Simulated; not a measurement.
# CaPd2Si2, a composed functional: a self-consistent calculation at fixed positions

Program: an electronic-structure code (development build), plane waves with its own PAW datasets. The cell is a known structure type with other elements put in, then strained and with its atoms displaced. It was generated, and needn't be a real material.

## Input

Lengths are in Å, energies in eV and positions fractional. Keys for the starting density, mixing and convergence are left out.

```yaml
crystal:
  lattice:
    - [0.067933, 4.226337, -0.02828]
    - [4.212275, 0.067933, -0.025815]
    - [2.170043, 2.179932, -4.756528]
  atoms:
    - { symbol: Ca, position: [0.034436, 0.004587, 0.989774] }
    - { symbol: Pd, position: [0.732318, 0.235558, 0.488456] }
    - { symbol: Pd, position: [0.235063, 0.755151, 0.507022] }
    - { symbol: Si, position: [0.364534, 0.358769, 0.304968] }
    - { symbol: Si, position: [0.625258, 0.632367, 0.717382] }
kpoints:
  mp_grid: { grid: [5, 5, 4], shift: [0.0, 0.0, 0.0] }
magnetization:
  spin_polarized: false
scf:
  occupations: { method: fermi_dirac, width: 0.0929 }
  lower_state_search: "off"
hamiltonian:
  pseudopotentials: { kind: paw }
  xc:
    exchange: { pbe: { weight: 1.0, kappa: 0.495, mu: 0.2771 } }
    correlation: { pbe: { weight: 1.0, beta: 0.0878 } }
basis:
  ecutwfc: 420
```

## Result

- Free energy: -17092.3832 eV per cell, -3418.4766 eV per atom (its zero depends on the PAW datasets)
- Energy extrapolated to zero smearing: -17092.3557 eV per cell
- Valence electrons: 54
- k-points at the start of the run: 51
- Spin: not polarised

Electrons near each atom are the smooth valence density's integral over a sphere (radii in Å: Ca 1.40, Pd 1.40, Si 1.40). The spheres may overlap, only waves up to 11 Å⁻¹ are summed, and the values aren't ionic charges.

| Atom | Electrons |
|---|---|
| Ca 1 | 8.51 |
| Pd 2 | 17.83 |
| Pd 3 | 17.79 |
| Si 4 | 4.05 |
| Si 5 | 3.80 |

Long-wave Fourier components of the smooth valence density, as its integral over the cell times exp(-iG·r), in electrons:

| h k l | d, Å | Re | Im |
|---|---|---|---|
| 0 0 1 | 4.729 | -23.6 | 0.15 |
| 1 0 1 | 3.876 | 6.60 | -0.75 |
| 0 1 1 | 3.864 | 1.40 | 0.19 |
| 1 0 0 | 3.838 | 3.80 | -1.58 |
| 0 1 0 | 3.829 | 5.99 | -0.22 |
| 1 1 1 | 3.031 | -15.3 | -4.48 |
| 1 -1 0 | 2.936 | -15.4 | -2.72 |
| 1 1 2 | 2.573 | 23.9 | 2.69 |
| 1 0 2 | 2.543 | 3.40 | -0.88 |
| 0 1 2 | 2.538 | 9.40 | 0.55 |
| 1 1 0 | 2.531 | 24.2 | 1.48 |
| 1 0 -1 | 2.511 | 4.56 | -1.30 |
| 0 1 -1 | 2.509 | 5.63 | -0.34 |
| 1 -1 1 | 2.495 | 23.8 | 1.18 |

This state isn't known to be the ground state.
